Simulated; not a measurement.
# SeCs2Br6, r2SCAN: a self-consistent calculation at fixed positions

Program: an electronic-structure code (development build), plane waves with its own PAW datasets. The cell is a known structure type with other elements put in, at an estimated volume. It was generated, and needn't be a real material.

## Input

Lengths are in Å, energies in eV and positions fractional. Keys for the starting density, mixing and convergence are left out.

```yaml
crystal:
  lattice:
    - [0.0, 5.188294, 5.188294]
    - [5.188294, 0.0, 5.188294]
    - [5.188294, 5.188294, 0.0]
  atoms:
    - { symbol: Se, position: [0.0, 0.0, 0.0] }
    - { symbol: Cs, position: [0.25, 0.25, 0.25] }
    - { symbol: Cs, position: [0.75, 0.75, 0.75] }
    - { symbol: Br, position: [0.76, 0.24, 0.24] }
    - { symbol: Br, position: [0.24, 0.76, 0.24] }
    - { symbol: Br, position: [0.24, 0.76, 0.76] }
    - { symbol: Br, position: [0.76, 0.24, 0.76] }
    - { symbol: Br, position: [0.24, 0.24, 0.76] }
    - { symbol: Br, position: [0.76, 0.76, 0.24] }
kpoints:
  mp_grid: { grid: [3, 3, 3], shift: [0.0, 0.0, 0.0] }
magnetization:
  spin_polarized: false
scf:
  occupations: { method: gaussian, width: 0.019 }
  lower_state_search: "off"
hamiltonian:
  pseudopotentials: { kind: paw }
  xc: r2scan
basis:
  ecutwfc: 500
```

## Result

- Free energy: -33616.4738 eV per cell, -3735.1638 eV per atom (its zero depends on the PAW datasets)
- Energy extrapolated to zero smearing: -33616.4738 eV per cell
- Valence electrons: 76
- k-points at the start of the run: 4
- Spin: not polarised

Electrons near each atom are the smooth valence density's integral over a sphere (radii in Å: Se 1.40, Cs 1.40, Br 1.40). The spheres may overlap, only waves up to 11 Å⁻¹ are summed, and the values aren't ionic charges.

| Atom | Electrons |
|---|---|
| Se 1 | 14.96 |
| Cs 2 | 6.69 |
| Cs 3 | 6.69 |
| Br 4 | 6.11 |
| Br 5 | 6.11 |
| Br 6 | 6.11 |
| Br 7 | 6.11 |
| Br 8 | 6.11 |
| Br 9 | 6.11 |

Long-wave Fourier components of the smooth valence density, as its integral over the cell times exp(-iG·r), in electrons:

| h k l | d, Å | Re | Im |
|---|---|---|---|
| 0 0 1 | 5.991 | 16.2 | 0.00 |
| 0 1 0 | 5.991 | 16.2 | 0.00 |
| 1 0 0 | 5.991 | 16.2 | 0.00 |
| 1 1 1 | 5.991 | 16.2 | 0.00 |
| 0 1 1 | 5.188 | 12.1 | 0.00 |
| 1 0 1 | 5.188 | 12.1 | 0.00 |
| 1 1 0 | 5.188 | 12.1 | 0.00 |
| 0 1 -1 | 3.669 | 12.4 | 0.00 |
| 1 0 -1 | 3.669 | 12.4 | 0.00 |
| 1 1 2 | 3.669 | 12.4 | 0.00 |
| 1 2 1 | 3.669 | 12.4 | 0.00 |
| 1 -1 0 | 3.669 | 12.4 | 0.00 |
| 2 1 1 | 3.669 | 12.4 | 0.00 |
| 0 1 2 | 3.129 | 10.6 | 0.00 |

This state isn't known to be the ground state.
